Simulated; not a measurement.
# Na2I2, PBE: a self-consistent calculation at fixed positions

Program: an electronic-structure code (development build), plane waves with its own PAW datasets. The cell is strained, with displaced atoms. It was generated, and needn't be a real material.

## Input

Lengths are in Å, energies in eV and positions fractional. Keys for the starting density, mixing and convergence are left out.

```yaml
crystal:
  lattice:
    - [-6.537565, 3.340307, 3.192062]
    - [3.29578, -0.066685, 3.312742]
    - [3.248982, 3.320594, -0.019887]
  atoms:
    - { symbol: Na, position: [0.005081, 0.988133, 0.045642] }
    - { symbol: Na, position: [0.521769, 0.514851, 0.462397] }
    - { symbol: I, position: [0.248331, 0.763016, 0.750569] }
    - { symbol: I, position: [0.761174, 0.261784, 0.271563] }
kpoints:
  mp_grid: { grid: [3, 5, 5], shift: [0.0, 0.5, 0.0] }
magnetization:
  spin_polarized: false
scf:
  occupations: { method: fermi_dirac }
  lower_state_search: "off"
hamiltonian:
  pseudopotentials: { kind: paw }
  xc: pbe
basis:
  ecutwfc: 420
```

## Result

- Free energy: -18003.7046 eV per cell, -4500.9261 eV per atom (its zero depends on the PAW datasets)
- Energy extrapolated to zero smearing: -18003.7046 eV per cell
- Valence electrons: 52
- k-points at the start of the run: 38
- Spin: not polarised

Electrons near each atom are the smooth valence density's integral over a sphere (radii in Å: Na 1.40, I 1.40). The spheres may overlap, only waves up to 11 Å⁻¹ are summed, and the values aren't ionic charges.

| Atom | Electrons |
|---|---|
| Na 1 | 8.18 |
| Na 2 | 8.17 |
| I 3 | 15.13 |
| I 4 | 15.15 |

Long-wave Fourier components of the smooth valence density, as its integral over the cell times exp(-iG·r), in electrons:

| h k l | d, Å | Re | Im |
|---|---|---|---|
| 1 0 0 | 7.545 | 1.34 | 0.80 |
| 0 0 1 | 4.025 | -1.74 | -3.67 |
| 0 1 0 | 4.018 | 0.12 | 1.22 |
| 1 -1 -1 | 3.946 | 0.71 | 3.38 |
| 1 -1 0 | 3.881 | -10.1 | -2.28 |
| 1 0 -1 | 3.808 | -10.6 | -1.78 |
| 0 1 1 | 3.779 | -9.71 | 3.06 |
| 2 0 0 | 3.772 | -9.92 | -0.98 |
| 1 0 1 | 3.341 | 35.3 | -3.66 |
| 1 1 0 | 3.286 | 35.2 | -3.62 |
| 2 -1 -1 | 3.270 | 34.7 | 0.14 |
| 2 -1 0 | 3.071 | -1.69 | 0.24 |
| 1 1 1 | 3.002 | -2.24 | -1.30 |
| 2 0 -1 | 2.996 | 0.40 | 4.72 |

This state isn't known to be the ground state.
